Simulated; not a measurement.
# CeCuGa3, r2SCAN: a self-consistent calculation at fixed positions

Program: an electronic-structure code (development build), plane waves with its own PAW datasets. The cell matches entry 4344612 of the Crystallography Open Database, at 0.987 times its volume per atom.

## Input

Lengths are in Å, energies in eV and positions fractional. Keys for the starting density, mixing and convergence are left out.

```yaml
crystal:
  lattice:
    - [0.0, 4.23038, 0.0]
    - [4.23038, 0.0, 0.0]
    - [2.11519, 2.11519, -5.196098]
  atoms:
    - { symbol: Ce, position: [0.1365, 0.1365, 0.727] }
    - { symbol: Cu, position: [0.5221, 0.5221, 0.9558] }
    - { symbol: Ga, position: [0.8858, 0.3858, 0.2284] }
    - { symbol: Ga, position: [0.3858, 0.8858, 0.2284] }
    - { symbol: Ga, position: [0.7504, 0.7504, 0.4992] }
kpoints:
  mp_grid: { grid: [5, 5, 4], shift: [0.5, 0.5, 0.5] }
magnetization:
  spin_polarized: false
scf:
  occupations: { method: fermi_dirac, width: 0.0677 }
  lower_state_search: "off"
hamiltonian:
  pseudopotentials: { kind: paw }
  xc: r2scan
basis:
  ecutwfc: 500
```

## Result

- Free energy: -24594.2090 eV per cell, -4918.8418 eV per atom (its zero depends on the PAW datasets)
- Energy extrapolated to zero smearing: -24594.1614 eV per cell
- Valence electrons: 70
- k-points at the start of the run: 30
- Spin: not polarised

Electrons near each atom are the smooth valence density's integral over a sphere (radii in Å: Ce 1.40, Cu 1.40, Ga 1.40). The spheres may overlap, only waves up to 11 Å⁻¹ are summed, and the values aren't ionic charges.

| Atom | Electrons |
|---|---|
| Ce 1 | 9.21 |
| Cu 2 | 18.82 |
| Ga 3 | 12.21 |
| Ga 4 | 12.21 |
| Ga 5 | 12.43 |

Long-wave Fourier components of the smooth valence density, as its integral over the cell times exp(-iG·r), in electrons:

| h k l | d, Å | Re | Im |
|---|---|---|---|
| 0 0 1 | 5.196 | 7.16 | -9.37 |
| 0 1 0 | 3.918 | -11.7 | 7.66 |
| 0 1 1 | 3.918 | -11.7 | -7.65 |
| 1 0 0 | 3.918 | -11.7 | 7.66 |
| 1 0 1 | 3.918 | -11.7 | -7.65 |
| 1 1 1 | 2.991 | 9.84 | 0.00 |
| 1 -1 0 | 2.991 | 9.84 | 0.00 |
| 0 1 2 | 2.680 | -15.7 | 4.90 |
| 0 1 -1 | 2.680 | -15.7 | -4.90 |
| 1 0 2 | 2.680 | -15.7 | 4.90 |
| 1 0 -1 | 2.680 | -15.7 | -4.90 |
| 0 0 2 | 2.598 | 0.61 | 1.82 |
| 1 1 0 | 2.592 | 1.90 | -23.5 |
| 1 1 2 | 2.592 | 1.90 | 23.5 |

This state isn't known to be the ground state.
